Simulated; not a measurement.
# N2Zn2Li2, r2SCAN: a self-consistent calculation at fixed positions

Program: an electronic-structure code (development build), plane waves with its own PAW datasets. The cell is strained, with displaced atoms. It was generated, and needn't be a real material.

## Input

Lengths are in Å, energies in eV and positions fractional. Keys for the starting density, mixing and convergence are left out.

```yaml
crystal:
  lattice:
    - [-2.412459, 0.006384, 2.336418]
    - [2.407526, 0.002437, 2.331485]
    - [-0.003946, 4.720355, 0.008821]
  atoms:
    - { symbol: "N", position: [0.975466, 0.956371, 0.976538] }
    - { symbol: "N", position: [0.480407, 0.509359, 0.482183] }
    - { symbol: Zn, position: [0.981553, 0.493153, 0.728213] }
    - { symbol: Zn, position: [0.53261, 0.975543, 0.301744] }
    - { symbol: Li, position: [0.990469, 0.511794, 0.261415] }
    - { symbol: Li, position: [0.517506, 0.97557, 0.740648] }
kpoints:
  mp_grid: { grid: [5, 5, 4], shift: [0.5, 0.5, 0.0] }
magnetization:
  spin_polarized: false
scf:
  occupations: { method: methfessel_paxton, width: 0.0532 }
  lower_state_search: "off"
hamiltonian:
  pseudopotentials: { kind: paw }
  xc: r2scan
basis:
  ecutwfc: 500
```

## Result

- Free energy: -7832.1678 eV per cell, -1305.3613 eV per atom (its zero depends on the PAW datasets)
- Energy extrapolated to zero smearing: -7832.1678 eV per cell
- Valence electrons: 40
- k-points at the start of the run: 51
- Spin: not polarised

Electrons near each atom are the smooth valence density's integral over a sphere (radii in Å: N 1.02, Zn 1.40, Li 1.40). The spheres may overlap, only waves up to 11 Å⁻¹ are summed, and the values aren't ionic charges.

| Atom | Electrons |
|---|---|
| N 1 | 4.90 |
| N 2 | 5.13 |
| Zn 3 | 12.06 |
| Zn 4 | 12.22 |
| Li 5 | 4.15 |
| Li 6 | 4.30 |

Long-wave Fourier components of the smooth valence density, as the integral over the cell of the density times exp(-iG·r), in electrons:

| h k l | d, Å | Re | Im |
|---|---|---|---|
| 0 0 1 | 4.720 | -4.86 | 0.62 |
| 1 0 0 | 3.357 | 0.12 | 3.32 |
| 0 1 0 | 3.350 | -0.25 | 2.72 |
| 1 0 1 | 2.740 | 8.19 | 12.8 |
| 0 1 1 | 2.734 | 6.19 | -10.7 |
| 1 0 -1 | 2.731 | 7.36 | -12.3 |
| 0 1 -1 | 2.730 | 3.67 | 11.3 |
| 1 -1 0 | 2.410 | -12.1 | 2.46 |
| 0 0 2 | 2.360 | -10.8 | 3.88 |
| 1 1 0 | 2.334 | -12.6 | 0.45 |
| 1 -1 1 | 2.148 | 5.36 | -2.01 |
| 1 -1 -1 | 2.145 | 0.94 | -0.83 |
| 1 1 1 | 2.095 | 4.35 | 0.63 |
| 1 1 -1 | 2.089 | 1.64 | 1.00 |

This state isn't known to be the ground state.
